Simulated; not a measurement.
# F8Li4Cs4, r2SCAN: a self-consistent calculation at fixed positions

Program: an electronic-structure code (development build), plane waves with its own PAW datasets. The cell is disordered. It was generated, and needn't be a real material.

## Input

Lengths are in Å, energies in eV and positions fractional. Keys for the starting density, mixing and convergence are left out.

```yaml
crystal:
  lattice:
    - [7.608633, -0.871342, -0.264288]
    - [0.649218, 5.950657, 0.952888]
    - [-1.263156, 0.191214, 6.724232]
  atoms:
    - { symbol: F, position: [0.114756, 0.903134, 0.592663] }
    - { symbol: F, position: [0.556158, 0.513738, 0.66404] }
    - { symbol: Li, position: [0.034597, 0.613663, 0.826654] }
    - { symbol: Li, position: [0.829009, 0.248206, 0.769396] }
    - { symbol: Li, position: [0.98079, 0.450451, 0.519691] }
    - { symbol: Li, position: [0.805212, 0.090881, 0.152487] }
    - { symbol: Cs, position: [0.292825, 0.213036, 0.835146] }
    - { symbol: Cs, position: [0.153009, 0.788388, 0.2379] }
    - { symbol: Cs, position: [0.514023, 0.19495, 0.397906] }
    - { symbol: Cs, position: [0.574929, 0.691465, 0.012781] }
    - { symbol: F, position: [0.51517, 0.776882, 0.60312] }
    - { symbol: F, position: [0.71533, 0.919408, 0.715364] }
    - { symbol: F, position: [0.899229, 0.496956, 0.04435] }
    - { symbol: F, position: [0.978921, 0.006674, 0.703515] }
    - { symbol: F, position: [0.210041, 0.385144, 0.142024] }
    - { symbol: F, position: [0.794778, 0.404062, 0.289839] }
kpoints:
  mp_grid: { grid: [3, 3, 3], shift: [0.5, 0.0, 0.5] }
magnetization:
  spin_polarized: false
scf:
  occupations: { method: fermi_dirac, width: 0.0299 }
  lower_state_search: "off"
hamiltonian:
  pseudopotentials: { kind: paw }
  xc: r2scan
basis:
  ecutwfc: 500
```

## Result

- Free energy: -30040.7677 eV per cell, -1877.5480 eV per atom (its zero depends on the PAW datasets)
- Energy extrapolated to zero smearing: -30040.7538 eV per cell
- Valence electrons: 104
- k-points at the start of the run: 14
- Spin: not polarised

Electrons near each atom are the smooth valence density's integral over a sphere (radii in Å: F 0.96, Li 1.40, Cs 1.40). The spheres may overlap, only waves up to 11 Å⁻¹ are summed, and the values aren't ionic charges.

| Atom | Electrons |
|---|---|
| F 1 | 6.74 |
| F 2 | 6.72 |
| Li 3 | 2.63 |
| Li 4 | 2.67 |
| Li 5 | 2.71 |
| Li 6 | 2.28 |
| Cs 7 | 6.73 |
| Cs 8 | 6.71 |
| Cs 9 | 6.75 |
| Cs 10 | 6.73 |
| F 11 | 6.74 |
| F 12 | 6.70 |
| F 13 | 6.72 |
| F 14 | 6.75 |
| F 15 | 6.72 |
| F 16 | 6.74 |

Long-wave Fourier components of the smooth valence density, as its integral over the cell times exp(-iG·r), in electrons:

| h k l | d, Å | Re | Im |
|---|---|---|---|
| 1 0 0 | 7.472 | 1.94 | 5.52 |
| 0 0 1 | 6.586 | -3.12 | 10.6 |
| 0 1 0 | 5.979 | -4.08 | 2.58 |
| 1 0 -1 | 5.593 | 11.1 | 2.58 |
| 0 1 1 | 4.839 | -22.5 | 12.9 |
| 1 1 0 | 4.729 | 2.19 | -7.66 |
| 1 -1 0 | 4.610 | 4.38 | -1.80 |
| 1 0 1 | 4.474 | 2.52 | -5.45 |
| 1 -1 -1 | 4.353 | 9.52 | -15.8 |
| 0 1 -1 | 4.105 | -3.72 | -20.2 |
| 1 1 -1 | 3.861 | -16.6 | -4.38 |
| 1 1 1 | 3.822 | -14.1 | 4.55 |
| 2 0 0 | 3.736 | 5.81 | -9.39 |
| 2 0 -1 | 3.611 | -17.4 | -5.42 |

This state isn't known to be the ground state.
